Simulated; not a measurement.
# Sr2In4Tb4, PBE +U: a self-consistent calculation at fixed positions

Program: an electronic-structure code (development build), plane waves with its own PAW datasets. The cell is a known structure type with other elements put in, at an estimated volume. It was generated, and needn't be a real material.

## Input

Lengths are in Å, energies in eV and positions fractional. Keys for the starting density, mixing and convergence are left out.

```yaml
crystal:
  lattice:
    - [2.18339427, 3.78174806, 0.0]
    - [-2.18339427, 3.78174806, 0.0]
    - [0.0, 0.0, 18.99651579]
  atoms:
    - { symbol: Sr, position: [0.0, 0.0, 0.5] }
    - { symbol: Sr, position: [0.0, 0.0, 0.0] }
    - { symbol: In, position: [0.6667, 0.6666, 0.32753] }
    - { symbol: In, position: [0.3334, 0.3333, 0.82753] }
    - { symbol: In, position: [0.6667, 0.6666, 0.17247] }
    - { symbol: In, position: [0.3333, 0.3333, 0.67247] }
    - { symbol: Tb, position: [0.3333, 0.3334, 0.39116], spin: 6.0 }
    - { symbol: Tb, position: [0.6666, 0.6667, 0.89116], spin: -6.0 }
    - { symbol: Tb, position: [0.3333, 0.3334, 0.10884], spin: 6.0 }
    - { symbol: Tb, position: [0.6667, 0.6667, 0.60884], spin: -6.0 }
kpoints:
  mp_grid: { grid: [5, 5, 1], shift: [0.0, 0.0, 0.5] }
magnetization:
  spin_polarized: true
scf:
  occupations: { method: fermi_dirac }
hamiltonian:
  pseudopotentials: { kind: paw }
  xc: pbe
  hubbard:
    projectors: all-electron-ortho-atomic
    sites: [{ species: Tb, l: f, u_eff: 3.47 }]
basis:
  ecutwfc: 420
```

## Result

- Free energy: -69245.8933 eV per cell, -6924.5893 eV per atom (its zero depends on the PAW datasets)
- Energy extrapolated to zero smearing: -69245.6762 eV per cell
- Valence electrons: 148
- k-points at the start of the run: 9
- Spin: collinear
- Total spin moment of the cell: about 0.0 μB

Electrons near each atom are the smooth valence density's integral over a sphere (radii in Å: Sr 1.40, In 1.40, Tb 1.40). The spheres may overlap, only waves up to 11 Å⁻¹ are summed, and the values aren't ionic charges. The spin moments are the program's own, from other spheres that don't overlap.

| Atom | Electrons | Spin moment, μB |
|---|---|---|
| Sr 1 | 8.19 | 0.00 |
| Sr 2 | 8.19 | 0.00 |
| In 3 | 11.65 | 0.05 |
| In 4 | 11.65 | -0.05 |
| In 5 | 11.65 | 0.05 |
| In 6 | 11.65 | -0.05 |
| Tb 7 | 16.90 | 6.18 |
| Tb 8 | 16.90 | -6.18 |
| Tb 9 | 16.90 | 6.18 |
| Tb 10 | 16.90 | -6.18 |

Long-wave Fourier components of the smooth valence density, as its integral over the cell times exp(-iG·r), in electrons:

| h k l | d, Å | Re | Im |
|---|---|---|---|
| 0 0 2 | 9.498 | 4.99 | 0.00 |
| 0 0 4 | 4.749 | -56.5 | 0.00 |
| 0 1 0 | 3.782 | -33.0 | 0.01 |
| 1 0 0 | 3.782 | -33.0 | 0.00 |
| 1 1 0 | 3.782 | -33.0 | 0.00 |
| 0 1 1 | 3.709 | -1.65 | 0.02 |
| 0 1 -1 | 3.709 | 1.65 | -0.02 |
| 1 0 1 | 3.709 | -1.66 | -0.01 |
| 1 0 -1 | 3.709 | 1.64 | 0.01 |
| 1 1 1 | 3.709 | 1.66 | -0.01 |
| 1 1 -1 | 3.709 | -1.64 | 0.01 |
| 0 1 2 | 3.514 | 15.1 | 0.00 |
| 0 1 -2 | 3.514 | 15.1 | 0.00 |
| 1 0 2 | 3.514 | 15.1 | -0.01 |

This state isn't known to be the ground state. An open f shell has many self-consistent states, and a run often ends in a higher one.
